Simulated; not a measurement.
# VK3O8C, revPBE: a self-consistent calculation at fixed positions

Program: an electronic-structure code (development build), plane waves with its own PAW datasets. The cell is strained, with displaced atoms. It was generated, and needn't be a real material.

## Input

Lengths are in Å, energies in eV and positions fractional. Keys for the starting density, mixing and convergence are left out.

```yaml
crystal:
  lattice:
    - [4.639269, 4.668191, -0.132065]
    - [4.470202, -4.504525, -0.030056]
    - [3.163217, 0.106915, -4.770576]
  atoms:
    - { symbol: V, position: [0.406557, 0.408648, 0.803066] }
    - { symbol: K, position: [0.008114, 0.034919, 0.704121] }
    - { symbol: K, position: [0.767326, 0.311494, 0.172902] }
    - { symbol: K, position: [0.306878, 0.755341, 0.170995] }
    - { symbol: O, position: [0.284198, 0.303753, 0.157234] }
    - { symbol: O, position: [0.660878, 0.661824, 0.72906] }
    - { symbol: O, position: [0.656607, 0.650336, 0.359915] }
    - { symbol: O, position: [0.929259, 0.932146, 0.275642] }
    - { symbol: O, position: [0.438131, 0.16914, 0.71227] }
    - { symbol: O, position: [0.162323, 0.434948, 0.699187] }
    - { symbol: O, position: [0.65387, 0.229396, 0.751405] }
    - { symbol: O, position: [0.229031, 0.637576, 0.712352] }
    - { symbol: C, position: [0.754313, 0.753818, 0.441668] }
kpoints:
  mp_grid: { grid: [3, 3, 4], shift: [0.0, 0.0, 0.0] }
magnetization:
  spin_polarized: false
scf:
  occupations: { method: fermi_dirac }
  lower_state_search: "off"
hamiltonian:
  pseudopotentials: { kind: paw }
  xc: revpbe
basis:
  ecutwfc: 420
```

## Result

- Free energy: -12341.1448 eV per cell, -949.3188 eV per atom (its zero depends on the PAW datasets)
- Energy extrapolated to zero smearing: -12341.1448 eV per cell
- Valence electrons: 92
- k-points at the start of the run: 19
- Spin: not polarised

Electrons near each atom are the smooth valence density's integral over a sphere (radii in Å: V 1.40, K 1.40, O 0.95, C 1.06). The spheres may overlap, only waves up to 11 Å⁻¹ are summed, and the values aren't ionic charges.

| Atom | Electrons |
|---|---|
| V 1 | 14.19 |
| K 2 | 7.85 |
| K 3 | 7.86 |
| K 4 | 7.86 |
| O 5 | 5.67 |
| O 6 | 5.87 |
| O 7 | 6.03 |
| O 8 | 5.88 |
| O 9 | 5.63 |
| O 10 | 5.80 |
| O 11 | 5.55 |
| O 12 | 5.79 |
| C 13 | 5.78 |

Long-wave Fourier components of the smooth valence density, as its integral over the cell times exp(-iG·r), in electrons:

| h k l | d, Å | Re | Im |
|---|---|---|---|
| 1 0 0 | 5.858 | -10.4 | -4.29 |
| 0 1 0 | 5.754 | -12.8 | -5.87 |
| 1 0 1 | 4.931 | 6.36 | -17.3 |
| 0 1 1 | 4.760 | 9.28 | -18.0 |
| 0 0 1 | 4.713 | -0.93 | 15.2 |
| 1 -1 0 | 4.583 | 17.9 | 2.59 |
| 1 1 1 | 4.387 | -10.4 | 1.91 |
| 1 1 0 | 3.751 | 12.0 | 12.1 |
| 1 -1 1 | 3.321 | -6.91 | 4.55 |
| 1 -1 -1 | 3.252 | -5.58 | -5.69 |
| 2 0 1 | 3.236 | 6.19 | 22.0 |
| 0 2 1 | 3.106 | 6.94 | 21.1 |
| 0 1 -1 | 3.067 | -12.8 | -0.33 |
| 1 0 -1 | 3.054 | -12.3 | 1.70 |

This state isn't known to be the ground state.
